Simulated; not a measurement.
# Au, PBE: a self-consistent calculation at fixed positions

Program: an electronic-structure code (development build), plane waves with its own PAW datasets. The system is an isolated atom, molecule or cluster in a periodic box.

## Input

Lengths are in Å, energies in eV and positions fractional. Keys for the starting density, mixing and convergence are left out.

```yaml
crystal:
  lattice:
    - [8.255589, 0.0, 0.0]
    - [0.0, 11.60918, 0.0]
    - [0.0, 0.0, 10.652416]
  atoms:
    - { symbol: Au, position: [0.177059, 0.046172, 0.700873] }
kpoints:
  mp_grid: { grid: [1, 1, 1], shift: [0.0, 0.0, 0.0] }
magnetization:
  spin_polarized: false
scf:
  occupations: { method: fermi_dirac, width: 0.0153 }
  lower_state_search: "off"
hamiltonian:
  pseudopotentials: { kind: paw }
  xc: pbe
basis:
  ecutwfc: 420
```

## Result

- Free energy: -13146.1290 eV per cell, -13146.1290 eV per atom (its zero depends on the PAW datasets)
- Energy extrapolated to zero smearing: -13146.1184 eV per cell
- Valence electrons: 19
- k-points at the start of the run: 1
- Spin: not polarised

Electrons near each atom are the smooth valence density's integral over a sphere (radii in Å: Au 1.40). The spheres may overlap, only waves up to 11 Å⁻¹ are summed, and the values aren't ionic charges.

| Atom | Electrons |
|---|---|
| Au 1 | 17.55 |

Long-wave Fourier components of the smooth valence density, as its integral over the cell times exp(-iG·r), in electrons:

| h k l | d, Å | Re | Im |
|---|---|---|---|
| 0 1 0 | 11.609 | 17.6 | -5.24 |
| 0 0 1 | 10.652 | -5.53 | 17.3 |
| 1 0 0 | 8.256 | 7.83 | -15.9 |
| 0 1 1 | 7.849 | -0.33 | 17.6 |
| 0 1 -1 | 7.849 | -9.91 | -14.5 |
| 1 1 0 | 6.728 | 2.86 | -16.9 |
| 1 -1 0 | 6.728 | 11.6 | -12.5 |
| 1 0 1 | 6.525 | 12.2 | 11.8 |
| 1 0 -1 | 6.525 | -16.8 | -2.53 |
| 0 2 0 | 5.805 | 13.8 | -9.06 |
| 1 1 1 | 5.688 | 14.6 | 7.54 |
| 1 1 -1 | 5.688 | -16.3 | 2.30 |
| 1 -1 1 | 5.688 | 8.08 | 14.3 |
| 1 -1 -1 | 5.688 | -14.9 | -6.99 |

This state isn't known to be the ground state.
